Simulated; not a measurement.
# Cu2Ir2S4, r2SCAN: a self-consistent calculation at fixed positions

Program: an electronic-structure code (development build), plane waves with its own PAW datasets. The cell is a known structure type with other elements put in, then strained and with its atoms displaced. It was generated, and needn't be a real material.

## Input

Lengths are in Å, energies in eV and positions fractional. Keys for the starting density, mixing and convergence are left out.

```yaml
crystal:
  lattice:
    - [-0.011919, 5.460828, -0.000605]
    - [5.428496, -0.011919, -0.020872]
    - [2.728848, 2.725051, -5.422456]
  atoms:
    - { symbol: Cu, position: [0.025904, 0.993874, 0.998617] }
    - { symbol: Cu, position: [0.771089, 0.268199, 0.498448] }
    - { symbol: Ir, position: [0.496399, 0.50563, 0.999004] }
    - { symbol: Ir, position: [0.256357, 0.75563, 0.495516] }
    - { symbol: S, position: [0.360541, 0.416096, 0.748713] }
    - { symbol: S, position: [0.610833, 0.07968, 0.266064] }
    - { symbol: S, position: [0.880731, 0.865483, 0.72358] }
    - { symbol: S, position: [0.1191, 0.586427, 0.287706] }
kpoints:
  mp_grid: { grid: [4, 4, 4], shift: [0.5, 0.0, 0.0] }
magnetization:
  spin_polarized: false
scf:
  occupations: { method: fermi_dirac }
  lower_state_search: "off"
hamiltonian:
  pseudopotentials: { kind: paw }
  xc: r2scan
basis:
  ecutwfc: 500
```

## Result

- Free energy: -40783.1266 eV per cell, -5097.8908 eV per atom (its zero depends on the PAW datasets)
- Energy extrapolated to zero smearing: -40783.0324 eV per cell
- Valence electrons: 96
- k-points at the start of the run: 32
- Spin: not polarised

Electrons near each atom are the smooth valence density's integral over a sphere (radii in Å: Cu 1.40, Ir 1.40, S 1.32). The spheres may overlap, only waves up to 11 Å⁻¹ are summed, and the values aren't ionic charges.

| Atom | Electrons |
|---|---|
| Cu 1 | 18.32 |
| Cu 2 | 18.65 |
| Ir 3 | 15.94 |
| Ir 4 | 16.42 |
| S 5 | 5.64 |
| S 6 | 5.59 |
| S 7 | 5.55 |
| S 8 | 5.66 |

Long-wave Fourier components of the smooth valence density, as its integral over the cell times exp(-iG·r), in electrons:

| h k l | d, Å | Re | Im |
|---|---|---|---|
| 0 0 1 | 5.412 | -2.30 | -0.24 |
| 1 0 1 | 4.876 | 0.59 | -5.67 |
| 1 0 0 | 4.875 | 5.05 | -0.39 |
| 0 1 1 | 4.867 | 4.07 | 2.51 |
| 0 1 0 | 4.838 | 1.10 | -0.88 |
| 1 -1 0 | 3.858 | -0.42 | 0.23 |
| 1 1 1 | 3.841 | 0.40 | 3.47 |
| 1 -1 -1 | 3.149 | 50.1 | -14.2 |
| 1 1 2 | 3.141 | 50.4 | -15.9 |
| 1 -1 1 | 3.134 | 50.8 | 8.43 |
| 1 1 0 | 3.124 | 48.2 | 4.25 |
| 0 1 2 | 3.015 | 3.63 | -5.21 |
| 1 0 2 | 3.010 | 7.39 | 2.21 |
| 1 0 -1 | 3.010 | 2.29 | -7.56 |

This state isn't known to be the ground state.
